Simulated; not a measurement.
# SnLuAu, PBE: a self-consistent calculation at fixed positions

Program: an electronic-structure code (development build), plane waves with its own PAW datasets. The cell matches entry 1510228 of the Crystallography Open Database, at 1.036 times its volume per atom.

## Input

Lengths are in Å, energies in eV and positions fractional. Keys for the starting density, mixing and convergence are left out.

```yaml
crystal:
  lattice:
    - [0.0, 3.321809, 3.321809]
    - [3.321809, 0.0, 3.321809]
    - [3.321809, 3.321809, 0.0]
  atoms:
    - { symbol: Sn, position: [0.0, 0.0, 0.0] }
    - { symbol: Lu, position: [0.5, 0.5, 0.5] }
    - { symbol: Au, position: [0.25, 0.25, 0.25] }
kpoints:
  mp_grid: { grid: [5, 5, 5], shift: [0.0, 0.0, 0.0] }
magnetization:
  spin_polarized: false
scf:
  occupations: { method: fermi_dirac }
  lower_state_search: "off"
hamiltonian:
  pseudopotentials: { kind: paw }
  xc: pbe
basis:
  ecutwfc: 420
```

## Result

- Free energy: -33908.2922 eV per cell, -11302.7641 eV per atom (its zero depends on the PAW datasets)
- Energy extrapolated to zero smearing: -33908.2854 eV per cell
- Valence electrons: 58
- k-points at the start of the run: 10
- Spin: not polarised

Electrons near each atom are the smooth valence density's integral over a sphere (radii in Å: Sn 1.40, Lu 1.40, Au 1.40). The spheres may overlap, only waves up to 11 Å⁻¹ are summed, and the values aren't ionic charges.

| Atom | Electrons |
|---|---|
| Sn 1 | 12.29 |
| Lu 2 | 22.86 |
| Au 3 | 18.01 |

Long-wave Fourier components of the smooth valence density, as its integral over the cell times exp(-iG·r), in electrons:

| h k l | d, Å | Re | Im |
|---|---|---|---|
| 0 0 1 | 3.836 | -9.58 | -14.0 |
| 0 1 0 | 3.836 | -9.58 | -14.0 |
| 1 0 0 | 3.836 | -9.58 | -14.0 |
| 1 1 1 | 3.836 | -9.58 | 14.0 |
| 0 1 1 | 3.322 | 14.3 | 0.00 |
| 1 0 1 | 3.322 | 14.3 | 0.00 |
| 1 1 0 | 3.322 | 14.3 | 0.00 |
| 0 1 -1 | 2.349 | 29.7 | 0.00 |
| 1 0 -1 | 2.349 | 29.7 | 0.00 |
| 1 1 2 | 2.349 | 29.7 | 0.00 |
| 1 2 1 | 2.349 | 29.7 | 0.00 |
| 1 -1 0 | 2.349 | 29.7 | 0.00 |
| 2 1 1 | 2.349 | 29.7 | 0.00 |
| 0 1 2 | 2.003 | -7.39 | 6.91 |

This state isn't known to be the ground state.
